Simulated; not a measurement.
# Ta2P2, a composed functional: a self-consistent calculation at fixed positions

Program: an electronic-structure code (development build), plane waves with its own PAW datasets. The cell matches entry 9008974 of the Crystallography Open Database, at 1.005 times its volume per atom.

## Input

Lengths are in Å, energies in eV and positions fractional. Keys for the starting density, mixing and convergence are left out.

```yaml
crystal:
  lattice:
    - [0.0, 3.335753, 0.0]
    - [3.335753, 0.0, 0.0]
    - [1.667877, 1.667877, -5.704839]
  atoms:
    - { symbol: Ta, position: [0.0, 0.0, 0.0] }
    - { symbol: Ta, position: [0.75, 0.25, 0.5] }
    - { symbol: P, position: [0.5, 0.5, 0.0] }
    - { symbol: P, position: [0.25, 0.75, 0.5] }
kpoints:
  mp_grid: { grid: [6, 6, 3], shift: [0.0, 0.0, 0.5] }
magnetization:
  spin_polarized: false
scf:
  occupations: { method: fermi_dirac }
  lower_state_search: "off"
hamiltonian:
  pseudopotentials: { kind: paw }
  xc: { exchange: pbe, correlation: vwn5 }
basis:
  ecutwfc: 420
```

## Result

- Free energy: -21577.7643 eV per cell, -5394.4411 eV per atom (its zero depends on the PAW datasets)
- Energy extrapolated to zero smearing: -21577.7373 eV per cell
- Valence electrons: 36
- k-points at the start of the run: 34
- Spin: not polarised

Electrons near each atom are the smooth valence density's integral over a sphere (radii in Å: Ta 1.40, P 1.39). The spheres may overlap, only waves up to 11 Å⁻¹ are summed, and the values aren't ionic charges.

| Atom | Electrons |
|---|---|
| Ta 1 | 11.58 |
| Ta 2 | 11.58 |
| P 3 | 5.27 |
| P 4 | 5.27 |

Long-wave Fourier components of the smooth valence density, as its integral over the cell times exp(-iG·r), in electrons:

| h k l | d, Å | Re | Im |
|---|---|---|---|
| 0 1 0 | 3.202 | 5.04 | -5.04 |
| 0 1 1 | 3.202 | 5.03 | 5.03 |
| 1 0 0 | 3.202 | 5.04 | 5.04 |
| 1 0 1 | 3.202 | 5.03 | -5.03 |
| 0 0 2 | 2.852 | 15.8 | 0.00 |
| 0 1 2 | 2.508 | 4.01 | -4.01 |
| 0 1 -1 | 2.508 | 4.01 | 4.01 |
| 1 0 2 | 2.508 | 4.01 | 4.01 |
| 1 0 -1 | 2.508 | 4.01 | -4.01 |
| 1 1 0 | 2.180 | 9.37 | 0.00 |
| 1 1 2 | 2.180 | 9.36 | 0.00 |
| 1 -1 1 | 2.180 | 9.37 | 0.00 |
| 1 -1 -1 | 2.180 | 9.37 | 0.00 |
| 0 1 3 | 1.883 | 2.79 | 2.79 |

This state isn't known to be the ground state.
